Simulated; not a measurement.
# O6Ba2Co2, PBE: a self-consistent calculation at fixed positions

Program: an electronic-structure code (development build), plane waves with its own PAW datasets. The cell is strained, with displaced atoms. It was generated, and needn't be a real material.

## Input

Lengths are in Å, energies in eV and positions fractional. Keys for the starting density, mixing and convergence are left out.

```yaml
crystal:
  lattice:
    - [2.677402, 4.492537, 0.062286]
    - [-2.916593, 4.630634, 0.044321]
    - [0.01549, 0.053071, 4.866977]
  atoms:
    - { symbol: O, position: [0.83862, 0.829907, 0.236092] }
    - { symbol: O, position: [0.188137, 0.656642, 0.745807] }
    - { symbol: O, position: [0.33225, 0.829414, 0.246564] }
    - { symbol: O, position: [0.152683, 0.172089, 0.757674] }
    - { symbol: O, position: [0.821569, 0.339762, 0.255834] }
    - { symbol: O, position: [0.67561, 0.167074, 0.734331] }
    - { symbol: Ba, position: [0.342131, 0.329893, 0.233274] }
    - { symbol: Ba, position: [0.663209, 0.65627, 0.760733] }
    - { symbol: Co, position: [0.012521, 0.998891, 0.004534], spin: 3.0 }
    - { symbol: Co, position: [0.00263, 0.992343, 0.498256], spin: -3.0 }
kpoints:
  mp_grid: { grid: [4, 4, 4], shift: [0.0, 0.5, 0.5] }
magnetization:
  spin_polarized: true
scf:
  occupations: { method: methfessel_paxton, width: 0.1068 }
hamiltonian:
  pseudopotentials: { kind: paw }
  xc: pbe
basis:
  ecutwfc: 420
```

## Result

- Free energy: -25557.4027 eV per cell, -2555.7403 eV per atom (its zero depends on the PAW datasets)
- Energy extrapolated to zero smearing: -25557.4030 eV per cell
- Valence electrons: 90
- k-points at the start of the run: 32
- Spin: collinear
- Total spin moment of the cell: about -2.0 μB

Electrons near each atom are the smooth valence density's integral over a sphere (radii in Å: O 0.95, Ba 1.40, Co 1.39). The spheres may overlap, only waves up to 11 Å⁻¹ are summed, and the values aren't ionic charges. The spin moments are the program's own, from other spheres that don't overlap.

| Atom | Electrons | Spin moment, μB |
|---|---|---|
| O 1 | 5.59 | -0.10 |
| O 2 | 5.57 | -0.01 |
| O 3 | 5.60 | -0.07 |
| O 4 | 5.61 | -0.10 |
| O 5 | 5.57 | -0.01 |
| O 6 | 5.59 | -0.05 |
| Ba 7 | 7.43 | -0.01 |
| Ba 8 | 7.44 | -0.01 |
| Co 9 | 17.58 | -0.78 |
| Co 10 | 17.45 | -0.73 |

Long-wave Fourier components of the smooth valence density, as its integral over the cell times exp(-iG·r), in electrons:

| h k l | d, Å | Re | Im |
|---|---|---|---|
| 0 1 0 | 4.876 | 27.4 | 0.48 |
| 0 0 1 | 4.866 | 1.07 | -0.57 |
| 1 0 0 | 4.659 | 27.8 | -1.11 |
| 1 1 0 | 4.556 | 30.1 | -1.01 |
| 0 1 1 | 3.454 | 1.21 | -0.90 |
| 0 1 -1 | 3.434 | -1.42 | 0.93 |
| 1 0 1 | 3.396 | 1.01 | -1.58 |
| 1 1 1 | 3.365 | -1.22 | -1.40 |
| 1 0 -1 | 3.336 | -1.21 | -1.07 |
| 1 1 -1 | 3.289 | -0.68 | -1.57 |
| 1 -1 0 | 2.794 | 21.3 | -1.22 |
| 1 2 0 | 2.728 | 20.7 | 0.49 |
| 2 1 0 | 2.614 | 19.8 | -1.98 |
| 0 2 0 | 2.438 | 8.90 | 0.93 |

This state isn't known to be the ground state.
